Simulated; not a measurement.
# O2Tm2S, PBE +U with spin-orbit coupling: a self-consistent calculation at fixed positions

Program: an electronic-structure code (development build), plane waves with its own PAW datasets. The cell is a known structure type with other elements put in, at an estimated volume. It was generated, and needn't be a real material.

## Input

Lengths are in Å, energies in eV and positions fractional. Keys for the starting density, mixing and convergence are left out.

```yaml
crystal:
  lattice:
    - [3.888082, 0.0, 0.0]
    - [-1.944041, 3.367181, 0.0]
    - [0.0, 0.0, 6.663226]
  atoms:
    - { symbol: O, position: [0.6667, 0.3333, 0.6287] }
    - { symbol: O, position: [0.3333, 0.6667, 0.3713] }
    - { symbol: Tm, position: [0.66667, 0.33333, 0.27929], spin: 2, spin_axis: [0.0, 0.0, 1.0] }
    - { symbol: Tm, position: [0.33333, 0.66667, 0.72071], spin: -2, spin_axis: [0.0, 0.0, 1.0] }
    - { symbol: S, position: [0.0, 0.0, 0.0] }
kpoints:
  mp_grid: { grid: [5, 5, 3], shift: [0.0, 0.0, 0.0] }
magnetization:
  noncollinear: true
  spin_orbit: true
scf:
  occupations: { method: fermi_dirac }
hamiltonian:
  pseudopotentials: { kind: paw_fr }
  xc: pbe
  hubbard:
    projectors: all-electron-ortho-atomic
    sites: [{ species: Tm, l: f, u_eff: 4.1 }]
basis:
  ecutwfc: 420
```

## Result

- Free energy: -27898.7919 eV per cell, -5579.7584 eV per atom (its zero depends on the PAW datasets)
- Energy extrapolated to zero smearing: -27898.7895 eV per cell
- Valence electrons: 64
- k-points at the start of the run: 40
- Spin: spinor wavefunctions
- Total spin moment of the cell: about (0.0, 0.0, 0.0) μB

Electrons near each atom are the smooth valence density's integral over a sphere (radii in Å: O 0.95, Tm 1.40, S 1.32). The spheres may overlap, only waves up to 11 Å⁻¹ are summed, and the values aren't ionic charges. The spin moments are the program's own, under a smooth weight round each atom that overlaps its neighbours', so an atom can show some of a neighbour's spin and they needn't add up to the total.

| Atom | Electrons | Spin moment (x, y, z), μB |
|---|---|---|
| O 1 | 5.67 | 0.01, 0.00, -0.02 |
| O 2 | 5.67 | -0.01, 0.00, 0.02 |
| Tm 3 | 20.70 | -0.73, 0.42, 1.13 |
| Tm 4 | 20.70 | 0.73, -0.42, -1.13 |
| S 5 | 5.41 | 0.00, 0.00, 0.00 |

Eigenvalues of the Hubbard occupation matrices (spin and orbital together):

- Tm 3 4f: 0.02 0.04 1.00 1.00 1.00 1.00 1.00 1.00 1.00 1.00 1.00 1.00 1.00 1.00
- Tm 4 4f: 0.02 0.04 1.00 1.00 1.00 1.00 1.00 1.00 1.00 1.00 1.00 1.00 1.00 1.00

Long-wave Fourier components of the smooth valence density, as its integral over the cell times exp(-iG·r), in electrons:

| h k l | d, Å | Re | Im |
|---|---|---|---|
| 0 0 1 | 6.663 | -10.3 | 0.00 |
| 0 1 0 | 3.367 | -18.3 | 0.00 |
| 1 0 0 | 3.367 | -18.3 | 0.00 |
| 1 -1 0 | 3.367 | -18.3 | 0.00 |
| 0 0 2 | 3.332 | -28.0 | 0.00 |
| 0 1 1 | 3.005 | -12.0 | 0.00 |
| 0 1 -1 | 3.005 | 29.6 | 0.00 |
| 1 0 1 | 3.005 | 29.6 | 0.00 |
| 1 0 -1 | 3.005 | -12.0 | 0.00 |
| 1 -1 1 | 3.005 | -12.0 | 0.00 |
| 1 -1 -1 | 3.005 | 29.6 | 0.00 |
| 0 1 2 | 2.368 | 16.0 | 0.00 |
| 0 1 -2 | 2.368 | 12.3 | 0.00 |
| 1 0 2 | 2.368 | 12.3 | 0.00 |

This state isn't known to be the ground state. An open f shell has many self-consistent states, and a run often ends in a higher one.
